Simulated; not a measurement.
# PtRb2Br6, r2SCAN: a self-consistent calculation at fixed positions

Program: an electronic-structure code (development build), plane waves with its own PAW datasets. The cell is a known structure type with other elements put in, at an estimated volume. It was generated, and needn't be a real material.

## Input

Lengths are in Å, energies in eV and positions fractional. Keys for the starting density, mixing and convergence are left out.

```yaml
crystal:
  lattice:
    - [0.0, 5.076514, 5.076514]
    - [5.076514, 0.0, 5.076514]
    - [5.076514, 5.076514, 0.0]
  atoms:
    - { symbol: Pt, position: [0.0, 0.0, 0.0] }
    - { symbol: Rb, position: [0.25, 0.25, 0.25] }
    - { symbol: Rb, position: [0.75, 0.75, 0.75] }
    - { symbol: Br, position: [0.75, 0.25, 0.25] }
    - { symbol: Br, position: [0.25, 0.75, 0.25] }
    - { symbol: Br, position: [0.25, 0.75, 0.75] }
    - { symbol: Br, position: [0.75, 0.25, 0.75] }
    - { symbol: Br, position: [0.25, 0.25, 0.75] }
    - { symbol: Br, position: [0.75, 0.75, 0.25] }
kpoints:
  mp_grid: { grid: [3, 3, 3], shift: [0.0, 0.0, 0.0] }
magnetization:
  spin_polarized: false
scf:
  occupations: { method: methfessel_paxton, width: 0.0325 }
  lower_state_search: "off"
hamiltonian:
  pseudopotentials: { kind: paw }
  xc: r2scan
basis:
  ecutwfc: 500
```

## Result

- Free energy: -35860.3466 eV per cell, -3984.4830 eV per atom (its zero depends on the PAW datasets)
- Energy extrapolated to zero smearing: -35860.3466 eV per cell
- Valence electrons: 78
- k-points at the start of the run: 4
- Spin: not polarised

Electrons near each atom are the smooth valence density's integral over a sphere (radii in Å: Pt 1.40, Rb 1.40, Br 1.40). The spheres may overlap, only waves up to 11 Å⁻¹ are summed, and the values aren't ionic charges.

| Atom | Electrons |
|---|---|
| Pt 1 | 16.87 |
| Rb 2 | 7.46 |
| Rb 3 | 7.46 |
| Br 4 | 6.09 |
| Br 5 | 6.09 |
| Br 6 | 6.09 |
| Br 7 | 6.09 |
| Br 8 | 6.09 |
| Br 9 | 6.09 |

Long-wave Fourier components of the smooth valence density, as its integral over the cell times exp(-iG·r), in electrons:

| h k l | d, Å | Re | Im |
|---|---|---|---|
| 0 0 1 | 5.862 | 15.5 | 0.00 |
| 0 1 0 | 5.862 | 15.5 | 0.00 |
| 1 0 0 | 5.862 | 15.5 | 0.00 |
| 1 1 1 | 5.862 | 15.5 | 0.00 |
| 0 1 1 | 5.077 | 11.8 | 0.00 |
| 1 0 1 | 5.077 | 11.8 | 0.00 |
| 1 1 0 | 5.077 | 11.8 | 0.00 |
| 0 1 -1 | 3.590 | 14.7 | 0.00 |
| 1 0 -1 | 3.590 | 14.7 | 0.00 |
| 1 1 2 | 3.590 | 14.7 | 0.00 |
| 1 2 1 | 3.590 | 14.7 | 0.00 |
| 1 -1 0 | 3.590 | 14.7 | 0.00 |
| 2 1 1 | 3.590 | 14.7 | 0.00 |
| 0 1 2 | 3.061 | 11.0 | 0.00 |

This state isn't known to be the ground state.
